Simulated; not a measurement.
# Sb2Ca4, r2SCAN: a self-consistent calculation at fixed positions

Program: an electronic-structure code (development build), plane waves with its own PAW datasets. The cell matches entry 2106328 of the Crystallography Open Database, at 1.033 times its volume per atom.

## Input

Lengths are in Å, energies in eV and positions fractional. Keys for the starting density, mixing and convergence are left out.

```yaml
crystal:
  lattice:
    - [0.0, 4.740585, 0.0]
    - [4.740585, 0.0, 0.0]
    - [2.370293, 2.370293, -8.283389]
  atoms:
    - { symbol: Sb, position: [0.1322, 0.1322, 0.7356] }
    - { symbol: Ca, position: [0.658, 0.658, 0.684] }
    - { symbol: Ca, position: [0.3238, 0.3238, 0.3524] }
    - { symbol: Ca, position: [0.5, 0.0, 0.0] }
    - { symbol: Ca, position: [0.0, 0.5, 0.0] }
    - { symbol: Sb, position: [0.8549, 0.8549, 0.2902] }
kpoints:
  mp_grid: { grid: [4, 4, 2], shift: [0.5, 0.5, 0.5] }
magnetization:
  spin_polarized: false
scf:
  occupations: { method: gaussian, width: 0.0125 }
  lower_state_search: "off"
hamiltonian:
  pseudopotentials: { kind: paw }
  xc: r2scan
basis:
  ecutwfc: 500
```

## Result

- Free energy: -20291.1634 eV per cell, -3381.8606 eV per atom (its zero depends on the PAW datasets)
- Energy extrapolated to zero smearing: -20291.1634 eV per cell
- Valence electrons: 70
- k-points at the start of the run: 10
- Spin: not polarised

Electrons near each atom are the smooth valence density's integral over a sphere (radii in Å: Sb 1.40, Ca 1.40). The spheres may overlap, only waves up to 11 Å⁻¹ are summed, and the values aren't ionic charges.

| Atom | Electrons |
|---|---|
| Sb 1 | 13.27 |
| Ca 2 | 8.36 |
| Ca 3 | 8.33 |
| Ca 4 | 8.45 |
| Ca 5 | 8.45 |
| Sb 6 | 13.21 |

Long-wave Fourier components of the smooth valence density, as the integral over the cell of the density times exp(-iG·r), in electrons:

| h k l | d, Å | Re | Im |
|---|---|---|---|
| 0 0 1 | 8.283 | 4.34 | 1.40 |
| 0 1 0 | 4.558 | 7.73 | 0.21 |
| 1 0 0 | 4.558 | 7.73 | 0.21 |
| 0 1 1 | 4.558 | 7.73 | -0.21 |
| 1 0 1 | 4.558 | 7.73 | -0.21 |
| 0 0 2 | 4.142 | -13.4 | 5.01 |
| 0 1 -1 | 3.597 | -5.26 | 0.03 |
| 1 0 -1 | 3.597 | -5.26 | 0.03 |
| 0 1 2 | 3.597 | -5.27 | -0.03 |
| 1 0 2 | 3.597 | -5.27 | -0.03 |
| 1 -1 0 | 3.352 | 19.7 | 0.00 |
| 1 1 1 | 3.352 | 19.7 | 0.00 |
| 1 1 0 | 3.107 | -20.2 | -0.95 |
| 1 1 2 | 3.107 | -20.2 | 0.95 |

This state isn't known to be the ground state.
